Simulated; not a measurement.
# MgAlF4, PBEsol with spin-orbit coupling: a self-consistent calculation at fixed positions

Program: an electronic-structure code (development build), plane waves with its own PAW datasets. The cell is a crystal's, with a point defect. It was generated, and needn't be a real material.

## Input

Lengths are in Å, energies in eV and positions fractional. Keys for the starting density, mixing and convergence are left out.

```yaml
crystal:
  lattice:
    - [-0.06959, 0.029223, 3.299781]
    - [3.503128, -2.940924, 1.553262]
    - [3.628053, 3.006607, -1.696016]
  atoms:
    - { symbol: Mg, position: [0.997657, 0.992053, 0.000135] }
    - { symbol: Al, position: [0.009434, 0.495321, 0.505527] }
    - { symbol: F, position: [0.002287, 0.738597, 0.739503] }
    - { symbol: F, position: [0.997026, 0.268395, 0.26038] }
    - { symbol: F, position: [0.714189, 0.77779, 0.221] }
    - { symbol: F, position: [0.311462, 0.208857, 0.794544] }
kpoints:
  mp_grid: { grid: [6, 4, 4], shift: [0.0, 0.5, 0.5] }
magnetization:
  noncollinear: true
  spin_orbit: true
scf:
  occupations: { method: fermi_dirac, width: 0.0105 }
hamiltonian:
  pseudopotentials: { kind: paw_fr }
  xc: pbesol
basis:
  ecutwfc: 420
```

## Result

- Free energy: -5644.8120 eV per cell, -940.8020 eV per atom (its zero depends on the PAW datasets)
- Energy extrapolated to zero smearing: -5644.8120 eV per cell
- Valence electrons: 41
- k-points at the start of the run: 48
- Spin: spinor wavefunctions, with every site's spin moment under 0.01 μB

Electrons near each atom are the smooth valence density's integral over a sphere (radii in Å: Mg 1.40, Al 1.40, F 0.96). The spheres may overlap, only waves up to 11 Å⁻¹ are summed, and the values aren't ionic charges.

| Atom | Electrons |
|---|---|
| Mg 1 | 9.88 |
| Al 2 | 5.16 |
| F 3 | 6.82 |
| F 4 | 6.81 |
| F 5 | 6.82 |
| F 6 | 6.81 |

Long-wave Fourier components of the smooth valence density, as its integral over the cell times exp(-iG·r), in electrons:

| h k l | d, Å | Re | Im |
|---|---|---|---|
| 0 0 1 | 4.622 | 8.87 | -0.10 |
| 0 1 0 | 4.536 | 8.32 | 0.50 |
| 0 1 1 | 3.563 | 8.36 | 0.55 |
| 1 0 -1 | 3.041 | -5.19 | 0.47 |
| 0 1 -1 | 2.988 | 8.65 | -0.76 |
| 1 1 0 | 2.946 | -4.98 | 0.91 |
| 1 0 0 | 2.909 | 14.8 | 0.38 |
| 1 1 -1 | 2.865 | 16.4 | 0.22 |
| 0 0 2 | 2.311 | -11.0 | 0.80 |
| 1 -1 -1 | 2.284 | -5.35 | -0.23 |
| 1 0 -2 | 2.284 | -4.20 | 0.05 |
| 0 2 0 | 2.268 | -10.8 | 0.33 |
| 1 1 1 | 2.224 | -5.47 | 0.83 |
| 0 1 2 | 2.222 | 10.2 | 0.13 |

This state isn't known to be the ground state.
